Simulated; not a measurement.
# Cs6Si2C4, r2SCAN: a self-consistent calculation at fixed positions

Program: an electronic-structure code (development build), plane waves with its own PAW datasets. The cell is a known structure type with other elements put in, at an estimated volume. It was generated, and needn't be a real material.

## Input

Lengths are in Å, energies in eV and positions fractional. Keys for the starting density, mixing and convergence are left out.

```yaml
crystal:
  lattice:
    - [2.035174, 3.525021, 0.0]
    - [-2.035174, 3.525021, 0.0]
    - [0.0, 0.0, 23.461575]
  atoms:
    - { symbol: Cs, position: [0.0, 0.0, 0.0] }
    - { symbol: Cs, position: [0.0, 0.0, 0.5] }
    - { symbol: Cs, position: [0.66667, 0.66666, 0.1355] }
    - { symbol: Cs, position: [0.33334, 0.33333, 0.6355] }
    - { symbol: Cs, position: [0.66667, 0.66666, 0.3645] }
    - { symbol: Cs, position: [0.33333, 0.33333, 0.8645] }
    - { symbol: Si, position: [0.0, 0.0, 0.25] }
    - { symbol: Si, position: [0.0, 0.0, 0.75] }
    - { symbol: C, position: [0.33333, 0.33334, 0.0722] }
    - { symbol: C, position: [0.66666, 0.66667, 0.5722] }
    - { symbol: C, position: [0.33333, 0.33334, 0.4278] }
    - { symbol: C, position: [0.66667, 0.66667, 0.9278] }
kpoints:
  mp_grid: { grid: [5, 5, 1], shift: [0.0, 0.0, 0.5] }
magnetization:
  spin_polarized: false
scf:
  occupations: { method: fermi_dirac }
  lower_state_search: "off"
hamiltonian:
  pseudopotentials: { kind: paw }
  xc: r2scan
basis:
  ecutwfc: 500
```

## Result

- Free energy: -36371.9643 eV per cell, -3030.9970 eV per atom (its zero depends on the PAW datasets)
- Energy extrapolated to zero smearing: -36371.7361 eV per cell
- Valence electrons: 78
- k-points at the start of the run: 5
- Spin: not polarised

Electrons near each atom are the smooth valence density's integral over a sphere (radii in Å: Cs 1.40, Si 1.40, C 1.06). The spheres may overlap, only waves up to 11 Å⁻¹ are summed, and the values aren't ionic charges.

| Atom | Electrons |
|---|---|
| Cs 1 | 6.71 |
| Cs 2 | 6.71 |
| Cs 3 | 6.73 |
| Cs 4 | 6.73 |
| Cs 5 | 6.73 |
| Cs 6 | 6.73 |
| Si 7 | 2.67 |
| Si 8 | 2.67 |
| C 9 | 3.28 |
| C 10 | 3.28 |
| C 11 | 3.28 |
| C 12 | 3.28 |

Long-wave Fourier components of the smooth valence density, as its integral over the cell times exp(-iG·r), in electrons:

| h k l | d, Å | Re | Im |
|---|---|---|---|
| 0 0 2 | 11.731 | 14.4 | 0.00 |
| 0 0 4 | 5.865 | -9.76 | 0.00 |
| 0 0 6 | 3.910 | 1.70 | 0.00 |
| 1 1 0 | 3.525 | -2.62 | 0.00 |
| 0 1 0 | 3.525 | -2.62 | 0.00 |
| 1 0 0 | 3.525 | -2.62 | 0.00 |
| 1 1 1 | 3.486 | -5.90 | 0.00 |
| 1 1 -1 | 3.486 | 5.90 | 0.00 |
| 0 1 1 | 3.486 | 5.90 | 0.00 |
| 0 1 -1 | 3.486 | -5.90 | 0.00 |
| 1 0 1 | 3.486 | 5.90 | 0.00 |
| 1 0 -1 | 3.486 | -5.90 | 0.00 |
| 1 1 2 | 3.376 | 2.41 | 0.00 |
| 1 1 -2 | 3.376 | 2.41 | 0.00 |

This state isn't known to be the ground state.
